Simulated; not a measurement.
# H3LaNi, r2SCAN +U: a self-consistent calculation at fixed positions

Program: an electronic-structure code (development build), plane waves with its own PAW datasets. The cell is a known structure type with other elements put in, then strained and with its atoms displaced. It was generated, and needn't be a real material.

## Input

Lengths are in Å, energies in eV and positions fractional. Keys for the starting density, mixing and convergence are left out.

```yaml
crystal:
  lattice:
    - [3.734894, 0.005472, -0.012877]
    - [0.005472, 3.696385, 0.011342]
    - [-0.012877, 0.011342, 3.713614]
  atoms:
    - { symbol: H, position: [0.471805, 0.066288, 0.044029] }
    - { symbol: H, position: [0.063861, 0.49588, 0.965742] }
    - { symbol: H, position: [0.973301, 0.00081, 0.518625] }
    - { symbol: La, position: [0.534369, 0.480898, 0.519069] }
    - { symbol: Ni, position: [0.952562, 0.996985, 0.982292] }
kpoints:
  mp_grid: { grid: [5, 5, 5], shift: [0.0, 0.5, 0.5] }
magnetization:
  spin_polarized: false
scf:
  occupations: { method: fermi_dirac }
  lower_state_search: "off"
hamiltonian:
  pseudopotentials: { kind: paw }
  xc: r2scan
  hubbard:
    projectors: all-electron-ortho-atomic
    sites: [{ species: Ni, l: d, u_eff: 5.8 }]
basis:
  ecutwfc: 500
```

## Result

- Free energy: -12157.3957 eV per cell, -2431.4791 eV per atom (its zero depends on the PAW datasets)
- Energy extrapolated to zero smearing: -12157.3844 eV per cell
- Valence electrons: 32
- k-points at the start of the run: 63
- Spin: not polarised

Electrons near each atom are the smooth valence density's integral over a sphere (radii in Å: H 0.66, La 1.40, Ni 1.38). The spheres may overlap, only waves up to 11 Å⁻¹ are summed, and the values aren't ionic charges.

| Atom | Electrons |
|---|---|
| H 1 | 0.66 |
| H 2 | 0.65 |
| H 3 | 0.67 |
| La 4 | 8.23 |
| Ni 5 | 17.96 |

Eigenvalues of the Hubbard occupation matrices (for one spin):

- Ni 5 3d: 0.90 0.91 0.91 0.92 0.93

Long-wave Fourier components of the smooth valence density, as its integral over the cell times exp(-iG·r), in electrons:

| h k l | d, Å | Re | Im |
|---|---|---|---|
| 1 0 0 | 3.735 | 9.77 | 5.32 |
| 0 0 1 | 3.713 | 10.3 | 2.40 |
| 0 1 0 | 3.696 | 10.4 | -0.73 |
| 1 0 -1 | 2.643 | 15.1 | 1.25 |
| 1 1 0 | 2.631 | 14.7 | 4.25 |
| 0 1 1 | 2.628 | 15.1 | 1.19 |
| 1 0 1 | 2.624 | 14.0 | 4.05 |
| 1 -1 0 | 2.623 | 14.7 | 2.57 |
| 0 1 -1 | 2.612 | 15.1 | -0.50 |
| 1 -1 -1 | 2.152 | 8.04 | 2.03 |
| 1 1 -1 | 2.147 | 7.72 | 2.39 |
| 1 1 1 | 2.146 | 6.95 | 5.38 |
| 1 -1 1 | 2.133 | 7.18 | 4.97 |
| 2 0 0 | 1.867 | 10.2 | 5.18 |

This state isn't known to be the ground state.
